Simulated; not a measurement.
# ZnSc, r2SCAN: a self-consistent calculation at fixed positions

Program: an electronic-structure code (development build), plane waves with its own PAW datasets. The cell matches entry 1527719 of the Crystallography Open Database, at 1.044 times its volume per atom.

## Input

Lengths are in Å, energies in eV and positions fractional. Keys for the starting density, mixing and convergence are left out.

```yaml
crystal:
  lattice:
    - [3.39830576, 0.0, 0.0]
    - [0.0, 3.39830576, 0.0]
    - [0.0, 0.0, 3.39830576]
  atoms:
    - { symbol: Zn, position: [0.5, 0.5, 0.5] }
    - { symbol: Sc, position: [0.0, 0.0, 0.0] }
kpoints:
  mp_grid: { grid: [5, 5, 5], shift: [0.5, 0.5, 0.5] }
magnetization:
  spin_polarized: false
scf:
  occupations: { method: cold, width: 0.2158 }
  lower_state_search: "off"
hamiltonian:
  pseudopotentials: { kind: paw }
  xc: r2scan
basis:
  ecutwfc: 500
```

## Result

- Free energy: -5467.0720 eV per cell, -2733.5360 eV per atom (its zero depends on the PAW datasets)
- Energy extrapolated to zero smearing: -5467.0695 eV per cell
- Valence electrons: 23
- k-points at the start of the run: 10
- Spin: not polarised

Electrons near each atom are the smooth valence density's integral over a sphere (radii in Å: Zn 1.40, Sc 1.40). The spheres may overlap, only waves up to 11 Å⁻¹ are summed, and the values aren't ionic charges.

| Atom | Electrons |
|---|---|
| Zn 1 | 11.33 |
| Sc 2 | 9.32 |

Long-wave Fourier components of the smooth valence density, as its integral over the cell times exp(-iG·r), in electrons:

| h k l | d, Å | Re | Im |
|---|---|---|---|
| 0 0 1 | 3.398 | -2.16 | 0.00 |
| 0 1 0 | 3.398 | -2.16 | 0.00 |
| 1 0 0 | 3.398 | -2.16 | 0.00 |
| 0 1 1 | 2.403 | 12.3 | 0.00 |
| 0 1 -1 | 2.403 | 12.3 | 0.00 |
| 1 0 1 | 2.403 | 12.3 | 0.00 |
| 1 0 -1 | 2.403 | 12.3 | 0.00 |
| 1 1 0 | 2.403 | 12.3 | 0.00 |
| 1 -1 0 | 2.403 | 12.3 | 0.00 |
| 1 1 1 | 1.962 | -2.17 | 0.00 |
| 1 1 -1 | 1.962 | -2.17 | 0.00 |
| 1 -1 1 | 1.962 | -2.17 | 0.00 |
| 1 -1 -1 | 1.962 | -2.17 | 0.00 |
| 0 0 2 | 1.699 | 8.65 | 0.00 |

This state isn't known to be the ground state.
